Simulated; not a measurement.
# TiCeGe3, PBE +U: a self-consistent calculation at fixed positions

Program: an electronic-structure code (development build), plane waves with its own PAW datasets. The cell is a known structure type with other elements put in, at an estimated volume. It was generated, and needn't be a real material.

## Input

Lengths are in Å, energies in eV and positions fractional. Keys for the starting density, mixing and convergence are left out.

```yaml
crystal:
  lattice:
    - [0.0, 4.33936981, 0.0]
    - [4.33936981, 0.0, 0.0]
    - [2.16968491, 2.16968491, -4.93785116]
  atoms:
    - { symbol: Ti, position: [0.0, 0.0, 0.0], spin: 1.0 }
    - { symbol: Ce, position: [0.3344, 0.3344, 0.3312], spin: 1.0 }
    - { symbol: Ge, position: [0.7707, 0.7707, 0.4586], spin: 0.0 }
    - { symbol: Ge, position: [0.5985, 0.0985, 0.803], spin: 0.0 }
    - { symbol: Ge, position: [0.0985, 0.5985, 0.803], spin: 0.0 }
kpoints:
  mp_grid: { grid: [5, 5, 4], shift: [0.0, 0.0, 0.0] }
magnetization:
  spin_polarized: true
scf:
  occupations: { method: fermi_dirac }
hamiltonian:
  pseudopotentials: { kind: paw }
  xc: pbe
  hubbard:
    projectors: all-electron-ortho-atomic
    sites:
      - { species: Ce, l: f, u_eff: 2.94 }
      - { species: Ti, l: d, u_eff: 6.1 }
basis:
  ecutwfc: 420
```

## Result

- Free energy: -21954.5151 eV per cell, -4390.9030 eV per atom (its zero depends on the PAW datasets)
- Energy extrapolated to zero smearing: -21954.4802 eV per cell
- Valence electrons: 66
- k-points at the start of the run: 33
- Spin: collinear
- Total spin moment of the cell: about 3.4 μB

Electrons near each atom are the smooth valence density's integral over a sphere (radii in Å: Ti 1.40, Ce 1.40, Ge 1.40). The spheres may overlap, only waves up to 11 Å⁻¹ are summed, and the values aren't ionic charges. The spin moments are the program's own, from other spheres that don't overlap.

| Atom | Electrons | Spin moment, μB |
|---|---|---|
| Ti 1 | 11.57 | 1.35 |
| Ce 2 | 9.44 | 1.01 |
| Ge 3 | 13.18 | 0.07 |
| Ge 4 | 13.19 | 0.02 |
| Ge 5 | 13.19 | 0.02 |

Long-wave Fourier components of the smooth valence density, as its integral over the cell times exp(-iG·r), in electrons:

| h k l | d, Å | Re | Im |
|---|---|---|---|
| 0 0 1 | 4.938 | 2.02 | 12.4 |
| 0 1 0 | 3.973 | 6.98 | 5.19 |
| 0 1 1 | 3.973 | 6.98 | -5.18 |
| 1 0 0 | 3.973 | 6.98 | 5.19 |
| 1 0 1 | 3.973 | 6.98 | -5.18 |
| 1 1 1 | 3.068 | 2.37 | 0.00 |
| 1 -1 0 | 3.068 | 2.38 | 0.00 |
| 0 1 2 | 2.623 | 6.64 | 8.34 |
| 0 1 -1 | 2.623 | 6.64 | -8.34 |
| 1 0 2 | 2.623 | 6.64 | 8.34 |
| 1 0 -1 | 2.623 | 6.64 | -8.34 |
| 1 1 0 | 2.606 | -9.58 | 22.1 |
| 1 1 2 | 2.606 | -9.58 | -22.1 |
| 1 -1 1 | 2.606 | -9.58 | -22.1 |

This state isn't known to be the ground state. An open f shell has many self-consistent states, and a run often ends in a higher one.
